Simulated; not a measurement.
# Ir4As8, PBE: a self-consistent calculation at fixed positions

Program: an electronic-structure code (development build), plane waves with its own PAW datasets. The cell is strained, with displaced atoms. It was generated, and needn't be a real material.

## Input

Lengths are in Å, energies in eV and positions fractional. Keys for the starting density, mixing and convergence are left out.

```yaml
crystal:
  lattice:
    - [6.012318, 0.000411, 0.019509]
    - [0.000412, 6.066329, 0.020667]
    - [-2.39057, 0.019103, 5.636729]
  atoms:
    - { symbol: Ir, position: [0.300574, 0.001089, 0.282219] }
    - { symbol: Ir, position: [0.708722, 0.491156, 0.211148] }
    - { symbol: Ir, position: [0.670233, 0.011441, 0.702626] }
    - { symbol: Ir, position: [0.263611, 0.50176, 0.789043] }
    - { symbol: As, position: [0.340539, 0.34498, 0.167101] }
    - { symbol: As, position: [0.673298, 0.858584, 0.299143] }
    - { symbol: As, position: [0.673796, 0.647693, 0.769867] }
    - { symbol: As, position: [0.30996, 0.11288, 0.650336] }
    - { symbol: As, position: [0.153222, 0.610914, 0.359943] }
    - { symbol: As, position: [0.874724, 0.132193, 0.113121] }
    - { symbol: As, position: [0.85653, 0.367683, 0.643526] }
    - { symbol: As, position: [0.16917, 0.820052, 0.833992] }
kpoints:
  mp_grid: { grid: [3, 3, 3], shift: [0.0, 0.0, 0.5] }
magnetization:
  spin_polarized: false
scf:
  occupations: { method: fermi_dirac }
  lower_state_search: "off"
hamiltonian:
  pseudopotentials: { kind: paw }
  xc: pbe
basis:
  ecutwfc: 420
```

## Result

- Free energy: -86590.6812 eV per cell, -7215.8901 eV per atom (its zero depends on the PAW datasets)
- Energy extrapolated to zero smearing: -86590.6685 eV per cell
- Valence electrons: 188
- k-points at the start of the run: 14
- Spin: not polarised

Electrons near each atom are the smooth valence density's integral over a sphere (radii in Å: Ir 1.40, As 1.40). The spheres may overlap, only waves up to 11 Å⁻¹ are summed, and the values aren't ionic charges.

| Atom | Electrons |
|---|---|
| Ir 1 | 16.46 |
| Ir 2 | 16.26 |
| Ir 3 | 16.56 |
| Ir 4 | 16.64 |
| As 5 | 14.80 |
| As 6 | 14.42 |
| As 7 | 14.43 |
| As 8 | 14.83 |
| As 9 | 14.18 |
| As 10 | 14.26 |
| As 11 | 14.42 |
| As 12 | 14.70 |

Long-wave Fourier components of the smooth valence density, as its integral over the cell times exp(-iG·r), in electrons:

| h k l | d, Å | Re | Im |
|---|---|---|---|
| 0 1 0 | 6.066 | -1.50 | 0.42 |
| 0 0 1 | 5.644 | -3.59 | 2.30 |
| 1 0 0 | 5.543 | -9.14 | -4.09 |
| 1 0 -1 | 5.053 | 1.14 | -1.95 |
| 0 1 1 | 4.146 | -9.95 | -3.95 |
| 0 1 -1 | 4.118 | 0.45 | -0.93 |
| 1 1 0 | 4.098 | -9.39 | -2.43 |
| 1 -1 0 | 4.086 | -5.92 | 1.35 |
| 1 -1 -1 | 3.889 | 22.5 | 15.3 |
| 1 1 -1 | 3.876 | 24.8 | 4.47 |
| 1 0 1 | 3.357 | 3.04 | 2.12 |
| 1 0 -2 | 3.035 | -6.55 | -5.30 |
| 0 2 0 | 3.033 | 26.6 | -3.34 |
| 2 0 -1 | 2.987 | -6.18 | 10.3 |

This state isn't known to be the ground state.
